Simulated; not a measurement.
# SiTe2Hf2Ag2As2, a composed functional: a self-consistent calculation at fixed positions

Program: an electronic-structure code (development build), plane waves with its own PAW datasets. The cell is a stack of two films. It was generated, and needn't be a real material.

## Input

Lengths are in Å, energies in eV and positions fractional. Keys for the starting density, mixing and convergence are left out.

```yaml
crystal:
  lattice:
    - [4.280253, -0.001439, 0.01151]
    - [-2.13888, -3.704698, -0.003987]
    - [0.040708, -0.007222, 15.180754]
  atoms:
    - { symbol: Si, position: [0.31757, 0.090615, 0.389693] }
    - { symbol: Te, position: [0.980682, 0.436727, 0.056998] }
    - { symbol: Te, position: [0.65554, 0.747042, 0.267434] }
    - { symbol: Hf, position: [0.957182, 0.65795, 0.510394] }
    - { symbol: Hf, position: [0.966276, 0.670349, 0.771272] }
    - { symbol: Ag, position: [0.633556, 0.988755, 0.898918] }
    - { symbol: Ag, position: [0.303863, 0.350297, 0.640202] }
    - { symbol: As, position: [0.643225, 0.012088, 0.639567] }
    - { symbol: As, position: [0.294498, 0.319257, 0.89938] }
kpoints:
  mp_grid: { grid: [5, 5, 2], shift: [0.0, 0.5, 0.5] }
magnetization:
  spin_polarized: false
scf:
  occupations: { method: gaussian, width: 0.1484 }
  lower_state_search: "off"
hamiltonian:
  pseudopotentials: { kind: paw }
  xc: { exchange: pbe, correlation: lda }
basis:
  ecutwfc: 420
```

## Result

- Free energy: -71409.8545 eV per cell, -7934.4283 eV per atom (its zero depends on the PAW datasets)
- Energy extrapolated to zero smearing: -71409.8131 eV per cell
- Valence electrons: 156
- k-points at the start of the run: 25
- Spin: not polarised

Electrons near each atom are the smooth valence density's integral over a sphere (radii in Å: Si 1.40, Te 1.40, Hf 1.40, Ag 1.40, As 1.40). The spheres may overlap, only waves up to 11 Å⁻¹ are summed, and the values aren't ionic charges.

| Atom | Electrons |
|---|---|
| Si 1 | 3.03 |
| Te 2 | 13.95 |
| Te 3 | 13.91 |
| Hf 4 | 23.77 |
| Hf 5 | 23.68 |
| Ag 6 | 18.33 |
| Ag 7 | 18.39 |
| As 8 | 14.29 |
| As 9 | 14.20 |

Long-wave Fourier components of the smooth valence density, as its integral over the cell times exp(-iG·r), in electrons:

| h k l | d, Å | Re | Im |
|---|---|---|---|
| 0 0 1 | 15.181 | -6.41 | 48.9 |
| 0 0 2 | 7.590 | 1.62 | -0.88 |
| 0 0 3 | 5.060 | -2.63 | 24.0 |
| 0 0 4 | 3.795 | 0.47 | -6.06 |
| 1 0 0 | 3.708 | 17.4 | 13.2 |
| 0 1 0 | 3.705 | -16.4 | 17.5 |
| 1 -1 0 | 3.705 | -4.14 | -4.42 |
| 1 0 1 | 3.606 | 0.25 | 5.59 |
| 1 -1 1 | 3.603 | 0.54 | 16.4 |
| 0 1 1 | 3.600 | 10.5 | -17.1 |
| 0 1 -1 | 3.599 | -1.28 | -18.5 |
| 1 0 -1 | 3.597 | -15.1 | -6.48 |
| 1 -1 -1 | 3.596 | -15.7 | 27.0 |
| 1 0 2 | 3.338 | 7.65 | -12.2 |

This state isn't known to be the ground state.
